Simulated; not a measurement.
# NiMn3N, PBE: a self-consistent calculation at fixed positions

Program: an electronic-structure code (development build), plane waves with its own PAW datasets. The cell is a known structure type with other elements put in, then strained and with its atoms displaced. It was generated, and needn't be a real material.

## Input

Lengths are in Å, energies in eV and positions fractional. Keys for the starting density, mixing and convergence are left out.

```yaml
crystal:
  lattice:
    - [3.839753, 0.082283, -0.004199]
    - [0.082283, 3.908808, 0.045891]
    - [-0.004199, 0.045891, 3.892291]
  atoms:
    - { symbol: Ni, position: [0.007872, 0.989124, 0.985642] }
    - { symbol: Mn, position: [0.984038, 0.510049, 0.489629] }
    - { symbol: Mn, position: [0.501952, 0.992175, 0.503888] }
    - { symbol: Mn, position: [0.506172, 0.495022, 0.007813] }
    - { symbol: "N", position: [0.502998, 0.494812, 0.51099] }
kpoints:
  mp_grid: { grid: [5, 5, 5], shift: [0.5, 0.0, 0.0] }
magnetization:
  spin_polarized: false
scf:
  occupations: { method: fermi_dirac }
  lower_state_search: "off"
hamiltonian:
  pseudopotentials: { kind: paw }
  xc: pbe
basis:
  ecutwfc: 420
```

## Result

- Free energy: -17919.9494 eV per cell, -3583.9899 eV per atom (its zero depends on the PAW datasets)
- Energy extrapolated to zero smearing: -17919.8069 eV per cell
- Valence electrons: 68
- k-points at the start of the run: 63
- Spin: not polarised

Electrons near each atom are the smooth valence density's integral over a sphere (radii in Å: Ni 1.38, Mn 1.40, N 1.02). The spheres may overlap, only waves up to 11 Å⁻¹ are summed, and the values aren't ionic charges.

| Atom | Electrons |
|---|---|
| Ni 1 | 17.49 |
| Mn 2 | 15.04 |
| Mn 3 | 14.92 |
| Mn 4 | 14.95 |
| N 5 | 5.19 |

Long-wave Fourier components of the smooth valence density, as the integral over the cell of the density times exp(-iG·r), in electrons:

| h k l | d, Å | Re | Im |
|---|---|---|---|
| 0 1 0 | 3.905 | -0.66 | 1.89 |
| 0 0 1 | 3.892 | -0.67 | 0.55 |
| 1 0 0 | 3.837 | -0.67 | 1.14 |
| 1 1 0 | 2.797 | 6.29 | -0.54 |
| 0 1 1 | 2.790 | 6.11 | 1.91 |
| 1 0 -1 | 2.736 | 6.08 | -2.00 |
| 1 0 1 | 2.728 | 6.35 | -0.88 |
| 0 1 -1 | 2.725 | 6.16 | -2.73 |
| 1 -1 0 | 2.681 | 6.19 | -3.33 |
| 1 1 1 | 2.287 | 34.3 | 1.90 |
| 1 1 -1 | 2.256 | 34.0 | -0.39 |
| 1 -1 -1 | 2.227 | 33.4 | -2.05 |
| 1 -1 1 | 2.189 | 32.9 | 0.17 |
| 0 2 0 | 1.953 | 33.8 | 1.79 |

This state isn't known to be the ground state. Spin polarisation was switched off, and a magnetic state may lie much lower.
